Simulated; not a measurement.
# K4P4Na2In2, PBEsol: a self-consistent calculation at fixed positions

Program: an electronic-structure code (development build), plane waves with its own PAW datasets. The cell is a slab in vacuum. It was generated, and needn't be a real material.

## Input

Lengths are in Å, energies in eV and positions fractional. Keys for the starting density, mixing and convergence are left out.

```yaml
crystal:
  lattice:
    - [8.381813, 0.0, 0.0]
    - [-2.489246, 6.222026, 0.0]
    - [0.0, 0.0, 21.89987836]
  atoms:
    - { symbol: K, position: [0.847542, 0.972399, 0.56054952] }
    - { symbol: K, position: [0.610262, 0.362733, 0.59783792] }
    - { symbol: K, position: [0.454115, 0.743557, 0.45765287] }
    - { symbol: K, position: [0.70722, 0.362986, 0.42343371] }
    - { symbol: P, position: [0.468326, 0.771842, 0.61186999] }
    - { symbol: P, position: [0.998283, 0.533688, 0.54896136] }
    - { symbol: P, position: [0.823537, 0.911626, 0.38813001] }
    - { symbol: P, position: [0.341027, 0.192519, 0.49214164] }
    - { symbol: Na, position: [0.089689, 0.305638, 0.43880167] }
    - { symbol: Na, position: [0.087863, 0.805726, 0.4432816] }
    - { symbol: In, position: [0.249075, 0.921453, 0.58068268] }
    - { symbol: In, position: [0.243384, 0.418832, 0.57726294] }
kpoints:
  mp_grid: { grid: [3, 3, 1], shift: [0.5, 0.5, 0.0] }
magnetization:
  spin_polarized: false
scf:
  occupations: { method: fermi_dirac }
  lower_state_search: "off"
hamiltonian:
  pseudopotentials: { kind: paw }
  xc: pbesol
efield:
  axis: 3
  dipole_correction: true
  amplitude: 0.281
basis:
  ecutwfc: 420
```

## Result

- Free energy: -23027.0536 eV per cell, -1918.9211 eV per atom (its zero depends on the PAW datasets)
- Energy extrapolated to zero smearing: -23026.9246 eV per cell
- Valence electrons: 100
- k-points at the start of the run: 5
- Spin: not polarised

Electrons near each atom are the smooth valence density's integral over a sphere (radii in Å: K 1.40, P 1.39, Na 1.40, In 1.40). The spheres may overlap, only waves up to 11 Å⁻¹ are summed, and the values aren't ionic charges.

| Atom | Electrons |
|---|---|
| K 1 | 7.83 |
| K 2 | 7.85 |
| K 3 | 7.85 |
| K 4 | 7.83 |
| P 5 | 4.37 |
| P 6 | 4.34 |
| P 7 | 4.07 |
| P 8 | 4.38 |
| Na 9 | 8.32 |
| Na 10 | 8.34 |
| In 11 | 11.51 |
| In 12 | 11.53 |

Long-wave Fourier components of the smooth valence density, as its integral over the cell times exp(-iG·r), in electrons:

| h k l | d, Å | Re | Im |
|---|---|---|---|
| 0 0 1 | 21.900 | -88.1 | 8.84 |
| 0 0 2 | 10.950 | 57.4 | -13.7 |
| 1 0 0 | 7.782 | 3.27 | -15.8 |
| 1 0 1 | 7.333 | 4.82 | 8.74 |
| 1 0 -1 | 7.333 | -12.6 | 21.6 |
| 0 0 3 | 7.300 | -19.6 | 12.3 |
| 1 0 2 | 6.343 | -8.38 | -3.73 |
| 1 0 -2 | 6.343 | 18.5 | -22.5 |
| 0 1 0 | 6.222 | -0.84 | 0.64 |
| 1 -1 0 | 6.086 | 0.14 | 0.87 |
| 0 1 1 | 5.985 | 1.05 | -1.16 |
| 0 1 -1 | 5.985 | 0.67 | 0.41 |
| 1 -1 1 | 5.864 | 0.75 | -1.28 |
| 1 -1 -1 | 5.864 | -0.62 | -0.38 |

This state isn't known to be the ground state.
